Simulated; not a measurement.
# Bi4Fe4O12, PBE: a self-consistent calculation at fixed positions

Program: an electronic-structure code (development build), plane waves with its own PAW datasets. The cell matches entry 2102912 of the Crystallography Open Database, at 1.036 times its volume per atom.

## Input

Lengths are in Å, energies in eV and positions fractional. Keys for the starting density, mixing and convergence are left out.

```yaml
crystal:
  lattice:
    - [5.65883103, 3.2671232, 9.38895943]
    - [-2.82941551, 1.6335616, 4.69447972]
    - [0.0, -3.2671232, 4.69447972]
  atoms:
    - { symbol: Bi, position: [0.0, 0.0, 0.0] }
    - { symbol: Bi, position: [0.5, 0.0, 0.0] }
    - { symbol: Bi, position: [0.25, 0.5, 0.5] }
    - { symbol: Bi, position: [0.75, 0.5, 0.5] }
    - { symbol: Fe, position: [0.110415, 0.22083, 0.22083], spin: 4.0 }
    - { symbol: Fe, position: [0.610415, 0.22083, 0.22083], spin: 4.0 }
    - { symbol: Fe, position: [0.360415, 0.72083, 0.72083], spin: -4.0 }
    - { symbol: Fe, position: [0.860415, 0.72083, 0.72083], spin: -4.0 }
    - { symbol: O, position: [0.20043, 0.52216, 0.93496] }
    - { symbol: O, position: [0.70043, 0.52216, 0.93496] }
    - { symbol: O, position: [0.46748, 0.40086, 0.52216] }
    - { symbol: O, position: [0.96748, 0.40086, 0.52216] }
    - { symbol: O, position: [0.26108, 0.93496, 0.40086] }
    - { symbol: O, position: [0.76108, 0.93496, 0.40086] }
    - { symbol: O, position: [0.21748, 0.02216, 0.90086] }
    - { symbol: O, position: [0.71748, 0.02216, 0.90086] }
    - { symbol: O, position: [0.01108, 0.90086, 0.43496] }
    - { symbol: O, position: [0.51108, 0.90086, 0.43496] }
    - { symbol: O, position: [0.45043, 0.43496, 0.02216] }
    - { symbol: O, position: [0.95043, 0.43496, 0.02216] }
kpoints:
  mp_grid: { grid: [2, 4, 4], shift: [0.5, 0.0, 0.0] }
magnetization:
  spin_polarized: true
scf:
  occupations: { method: fermi_dirac }
hamiltonian:
  pseudopotentials: { kind: paw }
  xc: pbe
basis:
  ecutwfc: 420
```

## Result

- Free energy: -74311.8758 eV per cell, -3715.5938 eV per atom (its zero depends on the PAW datasets)
- Energy extrapolated to zero smearing: -74311.8691 eV per cell
- Valence electrons: 196
- k-points at the start of the run: 16
- Spin: collinear
- Total spin moment of the cell: about 0.0 μB

Electrons near each atom are the smooth valence density's integral over a sphere (radii in Å: Bi 1.40, Fe 1.40, O 0.95). The spheres may overlap, only waves up to 11 Å⁻¹ are summed, and the values aren't ionic charges. The spin moments are the program's own, from other spheres that don't overlap.

| Atom | Electrons | Spin moment, μB |
|---|---|---|
| Bi 1 | 12.59 | 0.00 |
| Bi 2 | 12.59 | 0.00 |
| Bi 3 | 12.59 | 0.00 |
| Bi 4 | 12.59 | 0.00 |
| Fe 5 | 15.74 | 3.52 |
| Fe 6 | 15.74 | 3.52 |
| Fe 7 | 15.74 | -3.52 |
| Fe 8 | 15.74 | -3.52 |
| O 9 | 5.64 | 0.07 |
| O 10 | 5.64 | 0.07 |
| O 11 | 5.64 | 0.07 |
| O 12 | 5.64 | 0.07 |
| O 13 | 5.64 | 0.07 |
| O 14 | 5.64 | 0.07 |
| O 15 | 5.64 | -0.07 |
| O 16 | 5.64 | -0.07 |
| O 17 | 5.64 | -0.07 |
| O 18 | 5.64 | -0.07 |
| O 19 | 5.64 | -0.07 |
| O 20 | 5.64 | -0.07 |

Long-wave Fourier components of the smooth valence density, as its integral over the cell times exp(-iG·r), in electrons:

| h k l | d, Å | Re | Im |
|---|---|---|---|
| 0 1 1 | 4.022 | -20.1 | -31.9 |
| 2 0 1 | 4.022 | -20.1 | -31.9 |
| 2 1 0 | 4.022 | -20.1 | -31.9 |
| 2 2 1 | 2.859 | 53.2 | 17.0 |
| 4 1 1 | 2.859 | 53.2 | 17.0 |
| 2 1 2 | 2.859 | 53.2 | 17.0 |
| 2 -1 0 | 2.829 | 53.7 | 0.00 |
| 2 0 -1 | 2.829 | 53.7 | 0.00 |
| 0 1 -1 | 2.829 | 53.7 | 0.00 |
| 0 2 1 | 2.423 | 16.9 | -13.5 |
| 4 0 1 | 2.423 | -16.9 | 13.5 |
| 0 1 2 | 2.423 | -16.9 | 13.5 |
| 2 0 2 | 2.423 | 16.9 | -13.5 |
| 4 1 0 | 2.423 | 16.9 | -13.5 |

This state isn't known to be the ground state.
